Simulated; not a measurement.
# ZnAl2Se4Sn, r2SCAN: a self-consistent calculation at fixed positions

Program: an electronic-structure code (development build), plane waves with its own PAW datasets. The cell is a crystal's, with a point defect. It was generated, and needn't be a real material.

## Input

Lengths are in Å, energies in eV and positions fractional. Keys for the starting density, mixing and convergence are left out.

```yaml
crystal:
  lattice:
    - [-0.009159, 5.988866, -0.044017]
    - [5.854311, -0.009159, 0.012371]
    - [2.910324, 3.033446, -5.874012]
  atoms:
    - { symbol: Zn, position: [0.989649, 0.004211, 0.99786] }
    - { symbol: Al, position: [0.748641, 0.239562, 0.508816] }
    - { symbol: Se, position: [0.382113, 0.396831, 0.751705] }
    - { symbol: Se, position: [0.605814, 0.123009, 0.264246] }
    - { symbol: Se, position: [0.896158, 0.866262, 0.74478] }
    - { symbol: Se, position: [0.127163, 0.620958, 0.258434] }
    - { symbol: Al, position: [0.50368, 0.52079, 0.008398] }
    - { symbol: Sn, position: [0.470289, 0.977879, 0.986597] }
kpoints:
  mp_grid: { grid: [4, 4, 3], shift: [0.5, 0.5, 0.5] }
magnetization:
  spin_polarized: false
scf:
  occupations: { method: cold, width: 0.0913 }
  lower_state_search: "off"
hamiltonian:
  pseudopotentials: { kind: paw }
  xc: r2scan
basis:
  ecutwfc: 500
```

## Result

- Free energy: -32357.4828 eV per cell, -4044.6854 eV per atom (its zero depends on the PAW datasets)
- Energy extrapolated to zero smearing: -32357.4844 eV per cell
- Valence electrons: 96
- k-points at the start of the run: 24
- Spin: not polarised

Electrons near each atom are the smooth valence density's integral over a sphere (radii in Å: Zn 1.40, Al 1.40, Se 1.40, Sn 1.40). The spheres may overlap, only waves up to 11 Å⁻¹ are summed, and the values aren't ionic charges.

| Atom | Electrons |
|---|---|
| Zn 1 | 11.16 |
| Al 2 | 2.05 |
| Se 3 | 15.10 |
| Se 4 | 15.05 |
| Se 5 | 15.12 |
| Se 6 | 15.26 |
| Al 7 | 2.10 |
| Sn 8 | 12.62 |

Long-wave Fourier components of the smooth valence density, as its integral over the cell times exp(-iG·r), in electrons:

| h k l | d, Å | Re | Im |
|---|---|---|---|
| 0 0 1 | 5.858 | 20.0 | 1.25 |
| 1 0 1 | 5.364 | -2.77 | -2.41 |
| 1 0 0 | 5.301 | -2.95 | -2.11 |
| 0 1 0 | 5.246 | 18.2 | 1.76 |
| 0 1 1 | 5.228 | 16.9 | 2.61 |
| 1 -1 0 | 4.193 | -1.08 | -1.48 |
| 1 1 1 | 4.180 | 0.52 | -0.74 |
| 1 -1 1 | 3.431 | 3.11 | 46.8 |
| 1 1 2 | 3.414 | -1.72 | -50.6 |
| 1 1 0 | 3.391 | 3.11 | 44.0 |
| 1 -1 -1 | 3.388 | 2.40 | -45.2 |
| 1 0 2 | 3.293 | 0.59 | -1.15 |
| 0 1 -1 | 3.255 | 17.9 | 2.01 |
| 1 0 -1 | 3.249 | -0.10 | -3.09 |

This state isn't known to be the ground state.
